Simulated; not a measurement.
# Ce2Sn2Au2, PBE: a self-consistent calculation at fixed positions

Program: an electronic-structure code (development build), plane waves with its own PAW datasets. The cell is strained, with displaced atoms. It was generated, and needn't be a real material.

## Input

Lengths are in Å, energies in eV and positions fractional. Keys for the starting density, mixing and convergence are left out.

```yaml
crystal:
  lattice:
    - [2.235652, 3.961723, -0.021229]
    - [-2.243182, 3.966071, -0.015805]
    - [-0.008855, -0.034902, 7.541112]
  atoms:
    - { symbol: Ce, position: [0.002532, 0.981039, 0.023765] }
    - { symbol: Ce, position: [0.993064, 0.016022, 0.526396] }
    - { symbol: Sn, position: [0.666127, 0.662257, 0.810462] }
    - { symbol: Sn, position: [0.331989, 0.33497, 0.295388] }
    - { symbol: Au, position: [0.664256, 0.676597, 0.226311] }
    - { symbol: Au, position: [0.346678, 0.322665, 0.711861] }
kpoints:
  mp_grid: { grid: [5, 5, 3], shift: [0.0, 0.0, 0.0] }
magnetization:
  spin_polarized: false
scf:
  occupations: { method: fermi_dirac }
  lower_state_search: "off"
hamiltonian:
  pseudopotentials: { kind: paw }
  xc: pbe
basis:
  ecutwfc: 420
```

## Result

- Free energy: -51501.8454 eV per cell, -8583.6409 eV per atom (its zero depends on the PAW datasets)
- Energy extrapolated to zero smearing: -51501.6142 eV per cell
- Valence electrons: 90
- k-points at the start of the run: 38
- Spin: not polarised

Electrons near each atom are the smooth valence density's integral over a sphere (radii in Å: Ce 1.40, Sn 1.40, Au 1.40). The spheres may overlap, only waves up to 11 Å⁻¹ are summed, and the values aren't ionic charges.

| Atom | Electrons |
|---|---|
| Ce 1 | 9.44 |
| Ce 2 | 9.43 |
| Sn 3 | 12.54 |
| Sn 4 | 12.57 |
| Au 5 | 18.09 |
| Au 6 | 18.07 |

Long-wave Fourier components of the smooth valence density, as the integral over the cell of the density times exp(-iG·r), in electrons:

| h k l | d, Å | Re | Im |
|---|---|---|---|
| 0 0 1 | 7.541 | -0.40 | -0.52 |
| 1 1 0 | 3.964 | -11.0 | 0.65 |
| 0 1 0 | 3.903 | -9.69 | 0.00 |
| 1 0 0 | 3.896 | -12.1 | 0.65 |
| 0 0 2 | 3.770 | -28.7 | -2.45 |
| 1 1 -1 | 3.522 | 6.98 | -10.1 |
| 1 1 1 | 3.495 | -6.69 | -7.48 |
| 1 0 -1 | 3.471 | -6.17 | 9.58 |
| 0 1 -1 | 3.470 | -8.40 | 10.7 |
| 0 1 1 | 3.462 | 8.48 | 11.2 |
| 1 0 1 | 3.452 | 6.87 | 8.60 |
| 1 1 -2 | 2.745 | 20.4 | 2.58 |
| 1 1 2 | 2.719 | 25.6 | -2.93 |
| 1 0 -2 | 2.719 | 25.8 | 2.44 |

This state isn't known to be the ground state. Spin polarisation was switched off, and a magnetic state may lie much lower.
